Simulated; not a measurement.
# Br2OTl4, PBE: a self-consistent calculation at fixed positions

Program: an electronic-structure code (development build), plane waves with its own PAW datasets. The cell is a known structure type with other elements put in, then strained and with its atoms displaced. It was generated, and needn't be a real material.

## Input

Lengths are in Å, energies in eV and positions fractional. Keys for the starting density, mixing and convergence are left out.

```yaml
crystal:
  lattice:
    - [-0.008181, 5.005372, -0.009031]
    - [4.96351, -0.008181, 0.015011]
    - [2.453883, 2.512903, -7.987295]
  atoms:
    - { symbol: Br, position: [0.362485, 0.378128, 0.314493] }
    - { symbol: Br, position: [0.658362, 0.632397, 0.700191] }
    - { symbol: O, position: [0.933722, 0.993831, 0.025206] }
    - { symbol: Tl, position: [0.071331, 0.096254, 0.719679] }
    - { symbol: Tl, position: [0.835185, 0.877512, 0.337833] }
    - { symbol: Tl, position: [0.545773, 0.045779, 0.00471] }
    - { symbol: Tl, position: [0.007126, 0.583017, 0.001136] }
kpoints:
  mp_grid: { grid: [4, 4, 3], shift: [0.0, 0.5, 0.5] }
magnetization:
  spin_polarized: false
scf:
  occupations: { method: fermi_dirac }
  lower_state_search: "off"
hamiltonian:
  pseudopotentials: { kind: paw }
  xc: pbe
basis:
  ecutwfc: 420
```

## Result

- Free energy: -51910.3522 eV per cell, -7415.7646 eV per atom (its zero depends on the PAW datasets)
- Energy extrapolated to zero smearing: -51910.3450 eV per cell
- Valence electrons: 72
- k-points at the start of the run: 24
- Spin: not polarised

Electrons near each atom are the smooth valence density's integral over a sphere (radii in Å: Br 1.40, O 0.95, Tl 1.40). The spheres may overlap, only waves up to 11 Å⁻¹ are summed, and the values aren't ionic charges.

| Atom | Electrons |
|---|---|
| Br 1 | 6.02 |
| Br 2 | 6.06 |
| O 3 | 5.70 |
| Tl 4 | 11.23 |
| Tl 5 | 11.18 |
| Tl 6 | 11.45 |
| Tl 7 | 11.35 |

Long-wave Fourier components of the smooth valence density, as its integral over the cell times exp(-iG·r), in electrons:

| h k l | d, Å | Re | Im |
|---|---|---|---|
| 0 0 1 | 7.990 | 16.5 | 0.38 |
| 1 0 1 | 4.781 | 7.45 | 5.22 |
| 1 0 0 | 4.772 | 13.3 | 8.96 |
| 0 1 0 | 4.748 | 14.5 | 3.67 |
| 0 1 1 | 4.732 | 8.08 | 0.88 |
| 0 0 2 | 3.995 | 4.15 | 2.94 |
| 1 0 2 | 3.654 | -3.46 | 2.59 |
| 0 1 -1 | 3.642 | -1.03 | -0.79 |
| 1 0 -1 | 3.641 | -1.24 | -2.50 |
| 0 1 2 | 3.620 | -2.64 | 3.45 |
| 1 -1 0 | 3.530 | 12.6 | 1.24 |
| 1 1 1 | 3.519 | 12.2 | 11.9 |
| 1 -1 1 | 3.237 | -15.6 | -2.20 |
| 1 1 0 | 3.222 | -7.44 | 10.9 |

This state isn't known to be the ground state.
